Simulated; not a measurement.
# B2Sc, PBE: a self-consistent calculation at fixed positions

Program: an electronic-structure code (development build), plane waves with its own PAW datasets. The cell is a known structure type with other elements put in, at an estimated volume. It was generated, and needn't be a real material.

## Input

Lengths are in Å, energies in eV and positions fractional. Keys for the starting density, mixing and convergence are left out.

```yaml
crystal:
  lattice:
    - [1.540049, 2.667442, 0.0]
    - [-1.540049, 2.667442, 0.0]
    - [0.0, 0.0, 3.868369]
  atoms:
    - { symbol: B, position: [0.3333, 0.3334, 0.5] }
    - { symbol: B, position: [0.6666, 0.6667, 0.5] }
    - { symbol: Sc, position: [0.0, 0.0, 0.0] }
kpoints:
  mp_grid: { grid: [7, 7, 5], shift: [0.0, 0.0, 0.0] }
magnetization:
  spin_polarized: false
scf:
  occupations: { method: gaussian, width: 0.0189 }
  lower_state_search: "off"
hamiltonian:
  pseudopotentials: { kind: paw }
  xc: pbe
basis:
  ecutwfc: 420
```

## Result

- Free energy: -2449.8826 eV per cell, -816.6275 eV per atom (its zero depends on the PAW datasets)
- Energy extrapolated to zero smearing: -2449.8820 eV per cell
- Valence electrons: 17
- k-points at the start of the run: 48
- Spin: not polarised

Electrons near each atom are the smooth valence density's integral over a sphere (radii in Å: B 1.15, Sc 1.40). The spheres may overlap, only waves up to 11 Å⁻¹ are summed, and the values aren't ionic charges.

| Atom | Electrons |
|---|---|
| B 1 | 3.18 |
| B 2 | 3.18 |
| Sc 3 | 9.76 |

Long-wave Fourier components of the smooth valence density, as its integral over the cell times exp(-iG·r), in electrons:

| h k l | d, Å | Re | Im |
|---|---|---|---|
| 0 0 1 | 3.868 | 3.76 | 0.00 |
| 0 1 0 | 2.667 | 4.51 | 0.00 |
| 1 0 0 | 2.667 | 4.51 | 0.00 |
| 1 1 0 | 2.667 | 4.51 | 0.00 |
| 0 1 1 | 2.196 | 5.33 | 0.00 |
| 0 1 -1 | 2.196 | 5.33 | 0.00 |
| 1 0 1 | 2.196 | 5.33 | 0.00 |
| 1 0 -1 | 2.196 | 5.33 | 0.00 |
| 1 1 1 | 2.196 | 5.32 | 0.00 |
| 1 1 -1 | 2.196 | 5.32 | 0.00 |
| 0 0 2 | 1.934 | 4.73 | 0.00 |
| 0 1 2 | 1.566 | 2.56 | 0.00 |
| 0 1 -2 | 1.566 | 2.56 | 0.00 |
| 1 0 2 | 1.566 | 2.56 | 0.00 |

This state isn't known to be the ground state.
